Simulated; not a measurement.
# Si2EuAg2, PBE: a self-consistent calculation at fixed positions

Program: an electronic-structure code (development build), plane waves with its own PAW datasets. The cell is a known structure type with other elements put in, then strained and with its atoms displaced. It was generated, and needn't be a real material.

## Input

Lengths are in Å, energies in eV and positions fractional. Keys for the starting density, mixing and convergence are left out.

```yaml
crystal:
  lattice:
    - [-0.029597, 4.126401, -0.004217]
    - [4.187803, -0.029597, 0.028989]
    - [2.041938, 2.053809, -5.366244]
  atoms:
    - { symbol: Si, position: [0.333525, 0.40689, 0.245767] }
    - { symbol: Si, position: [0.553856, 0.642726, 0.778814] }
    - { symbol: Eu, position: [0.112677, 0.115763, 0.985507] }
    - { symbol: Ag, position: [0.687806, 0.358729, 0.483793] }
    - { symbol: Ag, position: [0.183087, 0.74308, 0.481296] }
kpoints:
  mp_grid: { grid: [5, 5, 4], shift: [0.5, 0.5, 0.0] }
magnetization:
  spin_polarized: false
scf:
  occupations: { method: fermi_dirac }
  lower_state_search: "off"
hamiltonian:
  pseudopotentials: { kind: paw }
  xc: pbe
basis:
  ecutwfc: 420
```

## Result

- Free energy: -25212.2443 eV per cell, -5042.4489 eV per atom (its zero depends on the PAW datasets)
- Energy extrapolated to zero smearing: -25211.8515 eV per cell
- Valence electrons: 63
- k-points at the start of the run: 51
- Spin: not polarised

Electrons near each atom are the smooth valence density's integral over a sphere (radii in Å: Si 1.40, Eu 1.40, Ag 1.40). The spheres may overlap, only waves up to 11 Å⁻¹ are summed, and the values aren't ionic charges.

| Atom | Electrons |
|---|---|
| Si 1 | 3.78 |
| Si 2 | 3.59 |
| Eu 3 | 14.94 |
| Ag 4 | 18.48 |
| Ag 5 | 18.46 |

Long-wave Fourier components of the smooth valence density, as the integral over the cell of the density times exp(-iG·r), in electrons:

| h k l | d, Å | Re | Im |
|---|---|---|---|
| 0 0 1 | 5.378 | -18.5 | -2.40 |
| 0 1 0 | 3.920 | -4.02 | -4.16 |
| 0 1 1 | 3.884 | 17.0 | -8.60 |
| 1 0 1 | 3.855 | 6.31 | -7.93 |
| 1 0 0 | 3.850 | 6.48 | -8.52 |
| 1 -1 0 | 2.960 | -6.24 | -14.4 |
| 1 1 1 | 2.918 | -18.5 | -13.2 |
| 0 1 -1 | 2.742 | 14.3 | -9.93 |
| 1 0 2 | 2.709 | 9.02 | -3.81 |
| 0 1 2 | 2.705 | -0.37 | -3.93 |
| 1 0 -1 | 2.704 | 6.63 | -5.96 |
| 0 0 2 | 2.689 | 29.4 | 6.86 |
| 1 -1 1 | 2.606 | 22.6 | 16.6 |
| 1 -1 -1 | 2.581 | 25.4 | 11.6 |

This state isn't known to be the ground state. Spin polarisation was switched off, and a magnetic state may lie much lower.
